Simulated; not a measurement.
# Ni2Sn, PBE: a self-consistent calculation at fixed positions

Program: an electronic-structure code (development build), plane waves with its own PAW datasets. The cell is a known structure type with other elements put in, then strained and with its atoms displaced. It was generated, and needn't be a real material.

## Input

Lengths are in Å, energies in eV and positions fractional. Keys for the starting density, mixing and convergence are left out.

```yaml
crystal:
  lattice:
    - [0.067297, 4.118732, -0.04098]
    - [4.016726, 0.067297, 0.032266]
    - [2.017645, 2.123963, -3.093348]
  atoms:
    - { symbol: Ni, position: [0.730175, 0.287897, 0.517036] }
    - { symbol: Ni, position: [0.196043, 0.752693, 0.512433] }
    - { symbol: Sn, position: [0.971343, 0.972901, 0.015404] }
kpoints:
  mp_grid: { grid: [5, 5, 6], shift: [0.5, 0.5, 0.5] }
magnetization:
  spin_polarized: false
scf:
  occupations: { method: fermi_dirac }
  lower_state_search: "off"
hamiltonian:
  pseudopotentials: { kind: paw }
  xc: pbe
basis:
  ecutwfc: 420
```

## Result

- Free energy: -17703.0903 eV per cell, -5901.0301 eV per atom (its zero depends on the PAW datasets)
- Energy extrapolated to zero smearing: -17703.0604 eV per cell
- Valence electrons: 50
- k-points at the start of the run: 75
- Spin: not polarised

Electrons near each atom are the smooth valence density's integral over a sphere (radii in Å: Ni 1.38, Sn 1.40). The spheres may overlap, only waves up to 11 Å⁻¹ are summed, and the values aren't ionic charges.

| Atom | Electrons |
|---|---|
| Ni 1 | 17.61 |
| Ni 2 | 17.59 |
| Sn 3 | 12.62 |

Long-wave Fourier components of the smooth valence density, as its integral over the cell times exp(-iG·r), in electrons:

| h k l | d, Å | Re | Im |
|---|---|---|---|
| 1 0 1 | 3.458 | 5.55 | 0.26 |
| 1 0 0 | 3.394 | 11.8 | 2.31 |
| 0 1 0 | 3.392 | 5.63 | 1.93 |
| 0 1 1 | 3.341 | 12.3 | -0.12 |
| 0 0 1 | 3.088 | -19.1 | 1.73 |
| 1 1 1 | 2.923 | -18.4 | 1.73 |
| 1 -1 0 | 2.827 | -17.0 | -9.24 |
| 1 1 2 | 2.126 | 26.8 | -0.85 |
| 1 1 0 | 2.120 | 26.6 | 4.15 |
| 1 -1 1 | 2.112 | 26.7 | 5.30 |
| 1 -1 -1 | 2.059 | 24.7 | 9.97 |
| 2 0 1 | 2.058 | 24.7 | 9.00 |
| 0 2 1 | 2.007 | 24.3 | -5.72 |
| 1 0 2 | 1.857 | 7.28 | 0.06 |

This state isn't known to be the ground state.
